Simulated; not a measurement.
# Hf2Ni, r2SCAN: a self-consistent calculation at fixed positions

Program: an electronic-structure code (development build), plane waves with its own PAW datasets. The cell is a known structure type with other elements put in, then strained and with its atoms displaced. It was generated, and needn't be a real material.

## Input

Lengths are in Å, energies in eV and positions fractional. Keys for the starting density, mixing and convergence are left out.

```yaml
crystal:
  lattice:
    - [0.002042, 2.986869, 0.021862]
    - [3.061459, 0.002042, 0.007361]
    - [1.51853, 1.45519, -5.545663]
  atoms:
    - { symbol: Hf, position: [0.330608, 0.328687, 0.327897] }
    - { symbol: Hf, position: [0.628521, 0.672073, 0.690522] }
    - { symbol: Ni, position: [0.00634, 0.011233, 0.993017] }
kpoints:
  mp_grid: { grid: [6, 6, 3], shift: [0.5, 0.5, 0.0] }
magnetization:
  spin_polarized: false
scf:
  occupations: { method: fermi_dirac }
  lower_state_search: "off"
hamiltonian:
  pseudopotentials: { kind: paw }
  xc: r2scan
basis:
  ecutwfc: 500
```

## Result

- Free energy: -37311.9247 eV per cell, -12437.3082 eV per atom (its zero depends on the PAW datasets)
- Energy extrapolated to zero smearing: -37311.8835 eV per cell
- Valence electrons: 70
- k-points at the start of the run: 54
- Spin: not polarised

Electrons near each atom are the smooth valence density's integral over a sphere (radii in Å: Hf 1.40, Ni 1.38). The spheres may overlap, only waves up to 11 Å⁻¹ are summed, and the values aren't ionic charges.

| Atom | Electrons |
|---|---|
| Hf 1 | 24.15 |
| Hf 2 | 24.24 |
| Ni 3 | 17.77 |

Long-wave Fourier components of the smooth valence density, as its integral over the cell times exp(-iG·r), in electrons:

| h k l | d, Å | Re | Im |
|---|---|---|---|
| 0 0 1 | 5.560 | -2.61 | 1.84 |
| 0 1 0 | 2.955 | -2.73 | -0.91 |
| 0 1 1 | 2.948 | -7.15 | 0.88 |
| 1 0 0 | 2.895 | -6.55 | -3.11 |
| 1 0 1 | 2.874 | -2.90 | -1.11 |
| 0 0 2 | 2.780 | -8.12 | 3.63 |
| 0 1 -1 | 2.366 | 40.6 | 0.24 |
| 0 1 2 | 2.355 | 39.7 | -3.10 |
| 1 0 -1 | 2.342 | 39.3 | 4.20 |
| 1 0 2 | 2.309 | 39.8 | 0.92 |
| 1 1 1 | 2.139 | 37.1 | 1.04 |
| 1 -1 0 | 2.136 | 36.6 | 3.71 |
| 1 1 0 | 2.006 | 0.10 | -2.46 |
| 1 -1 -1 | 1.999 | 3.72 | -1.43 |

This state isn't known to be the ground state.
